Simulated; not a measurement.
# Zr2Ga6, r2SCAN: a self-consistent calculation at fixed positions

Program: an electronic-structure code (development build), plane waves with its own PAW datasets. The cell is disordered. It was generated, and needn't be a real material.

## Input

Lengths are in Å, energies in eV and positions fractional. Keys for the starting density, mixing and convergence are left out.

```yaml
crystal:
  lattice:
    - [5.581147, 0.48214, -0.819319]
    - [0.136348, 5.033316, -2.454892]
    - [-0.564627, -0.103539, 5.189124]
  atoms:
    - { symbol: Zr, position: [0.506326, 0.996679, 0.628038] }
    - { symbol: Zr, position: [0.436242, 0.591114, 0.834682] }
    - { symbol: Ga, position: [0.346301, 0.116189, 0.137592] }
    - { symbol: Ga, position: [0.042814, 0.339111, 0.422069] }
    - { symbol: Ga, position: [0.624724, 0.462421, 0.342431] }
    - { symbol: Ga, position: [0.881986, 0.333283, 0.902129] }
    - { symbol: Ga, position: [0.200617, 0.603868, 0.237337] }
    - { symbol: Ga, position: [0.000915, 0.866554, 0.641396] }
kpoints:
  mp_grid: { grid: [4, 4, 4], shift: [0.0, 0.0, 0.0] }
magnetization:
  spin_polarized: false
scf:
  occupations: { method: fermi_dirac }
  lower_state_search: "off"
hamiltonian:
  pseudopotentials: { kind: paw }
  xc: r2scan
basis:
  ecutwfc: 500
```

## Result

- Free energy: -31130.8063 eV per cell, -3891.3508 eV per atom (its zero depends on the PAW datasets)
- Energy extrapolated to zero smearing: -31130.7433 eV per cell
- Valence electrons: 102
- k-points at the start of the run: 36
- Spin: not polarised

Electrons near each atom are the smooth valence density's integral over a sphere (radii in Å: Zr 1.40, Ga 1.40). The spheres may overlap, only waves up to 11 Å⁻¹ are summed, and the values aren't ionic charges.

| Atom | Electrons |
|---|---|
| Zr 1 | 10.11 |
| Zr 2 | 10.20 |
| Ga 3 | 12.50 |
| Ga 4 | 12.44 |
| Ga 5 | 12.50 |
| Ga 6 | 12.35 |
| Ga 7 | 12.59 |
| Ga 8 | 12.29 |

Long-wave Fourier components of the smooth valence density, as its integral over the cell times exp(-iG·r), in electrons:

| h k l | d, Å | Re | Im |
|---|---|---|---|
| 1 0 0 | 5.470 | 1.64 | -10.9 |
| 0 1 0 | 4.977 | -14.0 | -8.99 |
| 0 0 1 | 4.551 | -7.25 | -5.11 |
| 0 1 -1 | 4.459 | 7.26 | -21.5 |
| 1 1 -1 | 3.974 | 1.34 | -13.6 |
| 1 0 -1 | 3.908 | 6.17 | -7.44 |
| 1 1 0 | 3.790 | 3.71 | -8.54 |
| 1 -1 0 | 3.581 | -10.6 | -1.27 |
| 1 0 1 | 3.195 | -18.5 | 0.79 |
| 1 -1 1 | 3.099 | -10.4 | 1.97 |
| 0 1 1 | 2.806 | -8.47 | 8.56 |
| 0 2 -1 | 2.742 | 9.41 | -11.9 |
| 2 0 0 | 2.735 | 15.6 | 1.98 |
| 1 2 -1 | 2.655 | 2.16 | -16.2 |

This state isn't known to be the ground state.
